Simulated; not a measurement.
# Sb3Ti2Hg, PBE +U with spin-orbit coupling: a self-consistent calculation at fixed positions

Program: an electronic-structure code (development build), plane waves with its own PAW datasets. The cell is a known structure type with other elements put in, at an estimated volume. It was generated, and needn't be a real material.

## Input

Lengths are in Å, energies in eV and positions fractional. Keys for the starting density, mixing and convergence are left out.

```yaml
crystal:
  lattice:
    - [4.107831, 0.0, 0.0]
    - [0.0, 4.107831, 0.0]
    - [0.0, 0.0, 9.049938]
  atoms:
    - { symbol: Sb, position: [0.0, 0.5, 0.3835] }
    - { symbol: Sb, position: [0.5, 0.0, 0.6165] }
    - { symbol: Ti, position: [0.0, 0.5, 0.7315], spin: 1, spin_axis: [0.0, 0.0, 1.0] }
    - { symbol: Ti, position: [0.5, 0.0, 0.2685], spin: 1, spin_axis: [0.0, 0.0, 1.0] }
    - { symbol: Sb, position: [0.5, 0.5, 0.0] }
    - { symbol: Hg, position: [0.0, 0.0, 0.0] }
kpoints:
  mp_grid: { grid: [5, 5, 2], shift: [0.0, 0.0, 0.0] }
magnetization:
  noncollinear: true
  spin_orbit: true
scf:
  occupations: { method: cold, width: 0.0128 }
hamiltonian:
  pseudopotentials: { kind: paw_fr }
  xc: pbe
  hubbard:
    projectors: all-electron-ortho-atomic
    sites: [{ species: Ti, l: d, u_eff: 1.54 }]
basis:
  ecutwfc: 420
```

## Result

- Free energy: -38311.9612 eV per cell, -6385.3269 eV per atom (its zero depends on the PAW datasets)
- Energy extrapolated to zero smearing: -38311.9612 eV per cell
- Valence electrons: 89
- k-points at the start of the run: 12
- Spin: spinor wavefunctions
- Total spin moment of the cell: about (0.0, 0.0, 2.7) μB

Electrons near each atom are the smooth valence density's integral over a sphere (radii in Å: Sb 1.40, Ti 1.40, Hg 1.40). The spheres may overlap, only waves up to 11 Å⁻¹ are summed, and the values aren't ionic charges. The spin moments are the program's own, under a smooth weight round each atom that overlaps its neighbours', so an atom can show some of a neighbour's spin and they needn't add up to the total.

| Atom | Electrons | Spin moment (x, y, z), μB |
|---|---|---|
| Sb 1 | 13.03 | 0.00, 0.00, -0.04 |
| Sb 2 | 13.03 | 0.00, 0.00, -0.04 |
| Ti 3 | 10.51 | 0.00, 0.00, 1.00 |
| Ti 4 | 10.51 | 0.00, 0.00, 1.00 |
| Sb 5 | 13.10 | 0.00, 0.00, -0.01 |
| Hg 6 | 18.65 | 0.00, 0.00, 0.05 |

Eigenvalues of the Hubbard occupation matrices (spin and orbital together):

- Ti 3 3d: 0.07 0.10 0.14 0.16 0.20 0.22 0.30 0.41 0.45 0.76
- Ti 4 3d: 0.07 0.10 0.14 0.16 0.20 0.22 0.30 0.41 0.45 0.76

Long-wave Fourier components of the smooth valence density, as its integral over the cell times exp(-iG·r), in electrons:

| h k l | d, Å | Re | Im |
|---|---|---|---|
| 0 0 1 | 9.050 | 9.38 | 0.00 |
| 0 0 2 | 4.525 | 11.9 | 0.00 |
| 0 1 0 | 4.108 | 4.33 | 0.00 |
| 1 0 0 | 4.108 | 4.33 | 0.00 |
| 0 1 1 | 3.740 | 4.15 | -2.74 |
| 0 1 -1 | 3.740 | 4.15 | 2.74 |
| 1 0 1 | 3.740 | 4.15 | 2.74 |
| 1 0 -1 | 3.740 | 4.15 | -2.74 |
| 0 1 2 | 3.042 | 3.64 | -14.4 |
| 0 1 -2 | 3.042 | 3.64 | 14.4 |
| 1 0 2 | 3.042 | 3.64 | 14.4 |
| 1 0 -2 | 3.042 | 3.64 | -14.4 |
| 0 0 3 | 3.017 | 36.8 | 0.00 |
| 1 1 0 | 2.905 | -10.5 | 0.00 |

This state isn't known to be the ground state.
